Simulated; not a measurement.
# Tl2Cs4F11NBi2, PBE: a self-consistent calculation at fixed positions

Program: an electronic-structure code (development build), plane waves with its own PAW datasets. The cell is a crystal's, with a point defect. It was generated, and needn't be a real material.

## Input

Lengths are in Å, energies in eV and positions fractional. Keys for the starting density, mixing and convergence are left out.

```yaml
crystal:
  lattice:
    - [-5.000655, -0.007108, 4.963164]
    - [4.964218, -0.005417, 4.926727]
    - [0.001691, 9.883622, -0.012525]
  atoms:
    - { symbol: Tl, position: [0.956398, 0.030121, 0.496922] }
    - { symbol: Tl, position: [0.507737, 0.508854, 0.0168] }
    - { symbol: Cs, position: [0.016984, 0.489143, 0.272659] }
    - { symbol: Cs, position: [0.504875, 0.020301, 0.724449] }
    - { symbol: Cs, position: [0.940012, 0.520176, 0.751065] }
    - { symbol: Cs, position: [0.532376, 0.981434, 0.246365] }
    - { symbol: F, position: [0.266686, 0.764327, 0.490757] }
    - { symbol: F, position: [0.771164, 0.218757, 0.012249] }
    - { symbol: F, position: [0.008158, 0.984597, 0.212372] }
    - { symbol: F, position: [0.521858, 0.536932, 0.72629] }
    - { symbol: F, position: [0.232262, 0.76955, 0.971976] }
    - { symbol: F, position: [0.672259, 0.239632, 0.486545] }
    - { symbol: F, position: [0.00979, 0.013662, 0.767231] }
    - { symbol: F, position: [0.487392, 0.497064, 0.27109] }
    - { symbol: F, position: [0.248371, 0.222387, 0.989769] }
    - { symbol: "N", position: [0.725255, 0.742615, 0.492707] }
    - { symbol: F, position: [0.294712, 0.257963, 0.501935] }
    - { symbol: F, position: [0.771748, 0.790529, 0.016083] }
    - { symbol: Bi, position: [0.993189, 0.015619, 0.012658] }
    - { symbol: Bi, position: [0.526395, 0.492651, 0.490445] }
kpoints:
  mp_grid: { grid: [3, 3, 2], shift: [0.0, 0.5, 0.5] }
magnetization:
  spin_polarized: false
scf:
  occupations: { method: fermi_dirac, width: 0.0455 }
  lower_state_search: "off"
hamiltonian:
  pseudopotentials: { kind: paw }
  xc: pbe
total_charge: 2
basis:
  ecutwfc: 420
```

## Result

- Free energy: -79655.8863 eV per cell, -3982.7943 eV per atom (its zero depends on the PAW datasets)
- Energy extrapolated to zero smearing: -79655.8252 eV per cell
- Valence electrons: 172
- k-points at the start of the run: 9
- Spin: not polarised

Electrons near each atom are the smooth valence density's integral over a sphere (radii in Å: Tl 1.40, Cs 1.40, F 0.96, N 1.02, Bi 1.40). The spheres may overlap, only waves up to 11 Å⁻¹ are summed, and the values aren't ionic charges.

| Atom | Electrons |
|---|---|
| Tl 1 | 11.00 |
| Tl 2 | 11.00 |
| Cs 3 | 6.65 |
| Cs 4 | 6.66 |
| Cs 5 | 6.66 |
| Cs 6 | 6.66 |
| F 7 | 6.57 |
| F 8 | 6.65 |
| F 9 | 6.71 |
| F 10 | 6.60 |
| F 11 | 6.58 |
| F 12 | 6.70 |
| F 13 | 6.59 |
| F 14 | 6.65 |
| F 15 | 6.60 |
| N 16 | 4.36 |
| F 17 | 6.59 |
| F 18 | 6.64 |
| Bi 19 | 12.68 |
| Bi 20 | 12.62 |

Long-wave Fourier components of the smooth valence density, as its integral over the cell times exp(-iG·r), in electrons:

| h k l | d, Å | Re | Im |
|---|---|---|---|
| 0 0 1 | 9.884 | 0.16 | -3.80 |
| 1 0 0 | 7.045 | -4.55 | 6.41 |
| 0 1 0 | 6.994 | 5.51 | -3.36 |
| 1 0 -1 | 5.742 | 15.9 | -2.00 |
| 1 0 1 | 5.731 | 16.3 | -0.37 |
| 0 1 -1 | 5.713 | 12.1 | 3.06 |
| 0 1 1 | 5.705 | 10.7 | 4.66 |
| 1 -1 0 | 4.982 | 43.3 | 0.09 |
| 1 1 0 | 4.945 | 46.5 | 0.67 |
| 0 0 2 | 4.942 | 43.5 | -1.32 |
| 1 -1 -1 | 4.450 | 0.36 | 5.10 |
| 1 -1 1 | 4.448 | 9.84 | 0.83 |
| 1 1 -1 | 4.427 | -4.65 | -0.18 |
| 1 1 1 | 4.418 | 6.43 | -5.23 |

This state isn't known to be the ground state.
